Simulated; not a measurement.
# Si2Rh4Ce2, PBE: a self-consistent calculation at fixed positions

Program: an electronic-structure code (development build), plane waves with its own PAW datasets. The cell matches entry 1533784 of the Crystallography Open Database, at 1.015 times its volume per atom.

## Input

Lengths are in Å, energies in eV and positions fractional. Keys for the starting density, mixing and convergence are left out.

```yaml
crystal:
  lattice:
    - [2.0308034, 8.90954504, 0.0]
    - [2.0308034, -8.90954504, 0.0]
    - [0.0, 0.0, -4.08793846]
  atoms:
    - { symbol: Si, position: [0.3203, 0.6797, 0.75] }
    - { symbol: Si, position: [0.6797, 0.3203, 0.25] }
    - { symbol: Rh, position: [0.75019, 0.24981, 0.75], spin: 1.0 }
    - { symbol: Rh, position: [0.24981, 0.75019, 0.25], spin: 1.0 }
    - { symbol: Ce, position: [0.09897, 0.90103, 0.75], spin: 1.0 }
    - { symbol: Ce, position: [0.90103, 0.09897, 0.25], spin: 1.0 }
    - { symbol: Rh, position: [0.45339, 0.54661, 0.75], spin: 1.0 }
    - { symbol: Rh, position: [0.54661, 0.45339, 0.25], spin: 1.0 }
kpoints:
  mp_grid: { grid: [5, 5, 5], shift: [0.5, 0.5, 0.5] }
magnetization:
  spin_polarized: true
scf:
  occupations: { method: cold, width: 0.1793 }
hamiltonian:
  pseudopotentials: { kind: paw }
  xc: pbe
basis:
  ecutwfc: 420
```

## Result

- Free energy: -40042.2177 eV per cell, -5005.2772 eV per atom (its zero depends on the PAW datasets)
- Energy extrapolated to zero smearing: -40042.1983 eV per cell
- Valence electrons: 100
- k-points at the start of the run: 27
- Spin: collinear
- Total spin moment of the cell: about 1.2 μB

Electrons near each atom are the smooth valence density's integral over a sphere (radii in Å: Si 1.40, Rh 1.40, Ce 1.40). The spheres may overlap, only waves up to 11 Å⁻¹ are summed, and the values aren't ionic charges. The spin moments are the program's own, from other spheres that don't overlap.

| Atom | Electrons | Spin moment, μB |
|---|---|---|
| Si 1 | 3.95 | 0.00 |
| Si 2 | 3.95 | 0.00 |
| Rh 3 | 16.55 | -0.01 |
| Rh 4 | 16.55 | -0.01 |
| Ce 5 | 9.31 | 0.55 |
| Ce 6 | 9.31 | 0.55 |
| Rh 7 | 16.40 | -0.04 |
| Rh 8 | 16.40 | -0.04 |

Long-wave Fourier components of the smooth valence density, as its integral over the cell times exp(-iG·r), in electrons:

| h k l | d, Å | Re | Im |
|---|---|---|---|
| 1 -1 0 | 8.909 | -2.97 | 0.00 |
| 2 -2 0 | 4.455 | 25.0 | 0.00 |
| 0 1 0 | 3.960 | -15.6 | 0.00 |
| 1 0 0 | 3.960 | -15.6 | 0.00 |
| 1 -1 1 | 3.716 | -4.87 | 0.00 |
| 1 -1 -1 | 3.716 | 4.87 | 0.00 |
| 1 -2 0 | 3.353 | -15.3 | 0.00 |
| 2 -1 0 | 3.353 | -15.3 | 0.00 |
| 2 -2 1 | 3.012 | -12.0 | 0.00 |
| 2 -2 -1 | 3.012 | 12.0 | 0.00 |
| 3 -3 0 | 2.970 | -30.9 | 0.00 |
| 0 1 1 | 2.844 | 8.08 | 0.00 |
| 0 1 -1 | 2.844 | -8.08 | 0.00 |
| 1 0 1 | 2.844 | -8.08 | 0.00 |

This state isn't known to be the ground state. An open f shell has many self-consistent states, and a run often ends in a higher one.
